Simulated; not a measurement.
# Ga8Se8, r2SCAN: a self-consistent calculation at fixed positions

Program: an electronic-structure code (development build), plane waves with its own PAW datasets. The cell is a crystal's, with a point defect. It was generated, and needn't be a real material.

## Input

Lengths are in Å, energies in eV and positions fractional. Keys for the starting density, mixing and convergence are left out.

```yaml
crystal:
  lattice:
    - [3.679874, 0.004184, 0.002032]
    - [-1.836314, 3.169127, -0.009906]
    - [0.017311, -0.087456, 31.131849]
  atoms:
    - { symbol: Ga, position: [0.035976, 0.03091, 0.039542] }
    - { symbol: Se, position: [0.019802, 0.99299, 0.539721] }
    - { symbol: Ga, position: [0.65479, 0.352677, 0.926992] }
    - { symbol: Se, position: [0.296603, 0.639597, 0.425658] }
    - { symbol: Ga, position: [0.368848, 0.705478, 0.210157] }
    - { symbol: Ga, position: [0.673217, 0.354619, 0.711021] }
    - { symbol: Ga, position: [0.330714, 0.672116, 0.288842] }
    - { symbol: Ga, position: [0.648213, 0.338866, 0.79016] }
    - { symbol: Ga, position: [0.020517, 0.026571, 0.962847] }
    - { symbol: Ga, position: [0.032867, 0.982058, 0.462927] }
    - { symbol: Se, position: [0.997324, 0.973262, 0.17867] }
    - { symbol: Se, position: [0.003194, 0.981751, 0.678541] }
    - { symbol: Se, position: [0.98504, 0.98844, 0.324723] }
    - { symbol: Se, position: [0.990309, 0.015801, 0.830171] }
    - { symbol: Se, position: [0.726033, 0.350931, 0.071076] }
    - { symbol: Se, position: [0.353017, 0.667758, 0.576882] }
kpoints:
  mp_grid: { grid: [6, 6, 1], shift: [0.0, 0.5, 0.5] }
magnetization:
  spin_polarized: false
scf:
  occupations: { method: gaussian, width: 0.032 }
  lower_state_search: "off"
hamiltonian:
  pseudopotentials: { kind: paw }
  xc: r2scan
basis:
  ecutwfc: 500
```

## Result

- Free energy: -74149.7045 eV per cell, -4634.3565 eV per atom (its zero depends on the PAW datasets)
- Energy extrapolated to zero smearing: -74149.7025 eV per cell
- Valence electrons: 232
- k-points at the start of the run: 18
- Spin: not polarised

Electrons near each atom are the smooth valence density's integral over a sphere (radii in Å: Ga 1.40, Se 1.40). The spheres may overlap, only waves up to 11 Å⁻¹ are summed, and the values aren't ionic charges.

| Atom | Electrons |
|---|---|
| Ga 1 | 12.41 |
| Se 2 | 15.23 |
| Ga 3 | 12.03 |
| Se 4 | 15.19 |
| Ga 5 | 12.43 |
| Ga 6 | 12.38 |
| Ga 7 | 12.25 |
| Ga 8 | 12.15 |
| Ga 9 | 12.29 |
| Ga 10 | 12.28 |
| Se 11 | 15.29 |
| Se 12 | 15.27 |
| Se 13 | 15.19 |
| Se 14 | 15.13 |
| Se 15 | 15.31 |
| Se 16 | 15.11 |

Long-wave Fourier components of the smooth valence density, as its integral over the cell times exp(-iG·r), in electrons:

| h k l | d, Å | Re | Im |
|---|---|---|---|
| 0 0 1 | 31.131 | -4.61 | -0.44 |
| 0 0 2 | 15.566 | 1.55 | -3.07 |
| 0 0 3 | 10.377 | -1.11 | 1.13 |
| 0 0 4 | 7.783 | 22.0 | -4.40 |
| 0 0 5 | 6.226 | 1.84 | -2.51 |
| 0 0 6 | 5.189 | 4.42 | -9.16 |
| 0 0 7 | 4.447 | 5.53 | -0.47 |
| 0 0 8 | 3.891 | -112 | 6.43 |
| 0 0 9 | 3.459 | -3.65 | 5.03 |
| 1 0 0 | 3.186 | 46.3 | -5.04 |
| 1 -1 0 | 3.180 | 44.7 | -4.36 |
| 0 1 0 | 3.171 | 41.2 | 4.89 |
| 1 0 -1 | 3.170 | 29.3 | 36.6 |
| 1 0 1 | 3.169 | -28.4 | 32.7 |

This state isn't known to be the ground state.
